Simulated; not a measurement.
# CsIO3, PBE: a self-consistent calculation at fixed positions

Program: an electronic-structure code (development build), plane waves with its own PAW datasets. The cell matches entry 4002889 of the Crystallography Open Database, at 0.990 times its volume per atom.

## Input

Lengths are in Å, energies in eV and positions fractional. Keys for the starting density, mixing and convergence are left out.

```yaml
crystal:
  lattice:
    - [3.291244, 1.900202, 2.686441]
    - [-3.291244, 1.900202, 2.686441]
    - [0.0, -3.800404, 2.686441]
  atoms:
    - { symbol: Cs, position: [0.3119, 0.3119, 0.3119] }
    - { symbol: I, position: [0.8033, 0.8033, 0.8033] }
    - { symbol: O, position: [0.8117, 0.3986, 0.8117] }
    - { symbol: O, position: [0.8117, 0.8117, 0.3986] }
    - { symbol: O, position: [0.3986, 0.8117, 0.8117] }
kpoints:
  mp_grid: { grid: [4, 4, 4], shift: [0.0, 0.0, 0.0] }
magnetization:
  spin_polarized: false
scf:
  occupations: { method: fermi_dirac, width: 0.0137 }
  lower_state_search: "off"
hamiltonian:
  pseudopotentials: { kind: paw }
  xc: pbe
basis:
  ecutwfc: 420
```

## Result

- Free energy: -14882.8609 eV per cell, -2976.5722 eV per atom (its zero depends on the PAW datasets)
- Energy extrapolated to zero smearing: -14882.8609 eV per cell
- Valence electrons: 44
- k-points at the start of the run: 13
- Spin: not polarised

Electrons near each atom are the smooth valence density's integral over a sphere (radii in Å: Cs 1.40, I 1.40, O 0.95). The spheres may overlap, only waves up to 11 Å⁻¹ are summed, and the values aren't ionic charges.

| Atom | Electrons |
|---|---|
| Cs 1 | 6.71 |
| I 2 | 15.59 |
| O 3 | 5.64 |
| O 4 | 5.64 |
| O 5 | 5.64 |

Long-wave Fourier components of the smooth valence density, as the integral over the cell of the density times exp(-iG·r), in electrons:

| h k l | d, Å | Re | Im |
|---|---|---|---|
| 1 0 0 | 4.654 | 1.89 | 13.9 |
| 0 0 1 | 4.654 | 1.89 | 13.9 |
| 0 1 0 | 4.654 | 1.89 | 13.9 |
| 1 0 -1 | 3.291 | 10.7 | 0.00 |
| 1 -1 0 | 3.291 | 10.7 | 0.00 |
| 0 1 -1 | 3.291 | 10.7 | 0.00 |
| 1 1 0 | 3.291 | -11.8 | 3.13 |
| 0 1 1 | 3.291 | -11.8 | 3.13 |
| 1 0 1 | 3.291 | -11.8 | 3.13 |
| 1 1 -1 | 2.687 | -3.90 | -2.62 |
| 1 -1 1 | 2.687 | -3.90 | -2.62 |
| 1 -1 -1 | 2.687 | -3.90 | 2.62 |
| 1 1 1 | 2.686 | 6.84 | -5.62 |
| 2 0 0 | 2.327 | -11.0 | 14.5 |

This state isn't known to be the ground state.
